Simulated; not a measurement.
# NTa, a composed functional: a self-consistent calculation at fixed positions

Program: an electronic-structure code (development build), plane waves with its own PAW datasets. The cell is a known structure type with other elements put in, then strained and with its atoms displaced. It was generated, and needn't be a real material.

## Input

Lengths are in Å, energies in eV and positions fractional. Keys for the starting density, mixing and convergence are left out.

```yaml
crystal:
  lattice:
    - [2.97946, -0.005681, 0.000475]
    - [-0.005681, 2.9912, -0.002617]
    - [0.000475, -0.002617, 2.981922]
  atoms:
    - { symbol: "N", position: [0.043845, 0.979058, 0.020112] }
    - { symbol: Ta, position: [0.52962, 0.466763, 0.49679] }
kpoints:
  mp_grid: { grid: [6, 6, 6], shift: [0.0, 0.5, 0.0] }
magnetization:
  spin_polarized: false
scf:
  occupations: { method: fermi_dirac, width: 0.0293 }
  lower_state_search: "off"
hamiltonian:
  pseudopotentials: { kind: paw }
  xc: { exchange: r2scan, correlation: pbe }
basis:
  ecutwfc: 500
```

## Result

- Free energy: -10326.8765 eV per cell, -5163.4382 eV per atom (its zero depends on the PAW datasets)
- Energy extrapolated to zero smearing: -10326.8751 eV per cell
- Valence electrons: 18
- k-points at the start of the run: 108
- Spin: not polarised

Electrons near each atom are the smooth valence density's integral over a sphere (radii in Å: N 1.02, Ta 1.40). The spheres may overlap, only waves up to 11 Å⁻¹ are summed, and the values aren't ionic charges.

| Atom | Electrons |
|---|---|
| N 1 | 4.69 |
| Ta 2 | 10.93 |

Long-wave Fourier components of the smooth valence density, as its integral over the cell times exp(-iG·r), in electrons:

| h k l | d, Å | Re | Im |
|---|---|---|---|
| 0 1 0 | 2.991 | -2.96 | -0.91 |
| 0 0 1 | 2.982 | -3.09 | -0.57 |
| 1 0 0 | 2.979 | -3.08 | 0.26 |
| 1 -1 0 | 2.115 | 5.57 | -2.35 |
| 0 1 -1 | 2.114 | 5.90 | 1.28 |
| 0 1 1 | 2.110 | 5.92 | 0.88 |
| 1 0 1 | 2.108 | 5.78 | -1.49 |
| 1 0 -1 | 2.107 | 5.90 | -1.11 |
| 1 1 0 | 2.107 | 5.98 | -0.23 |
| 1 -1 1 | 1.726 | -0.97 | 0.15 |
| 1 -1 -1 | 1.724 | -0.80 | 0.55 |
| 1 1 -1 | 1.722 | -0.94 | -0.03 |
| 1 1 1 | 1.720 | -0.98 | -0.46 |
| 0 2 0 | 1.496 | 2.51 | 0.95 |

This state isn't known to be the ground state.
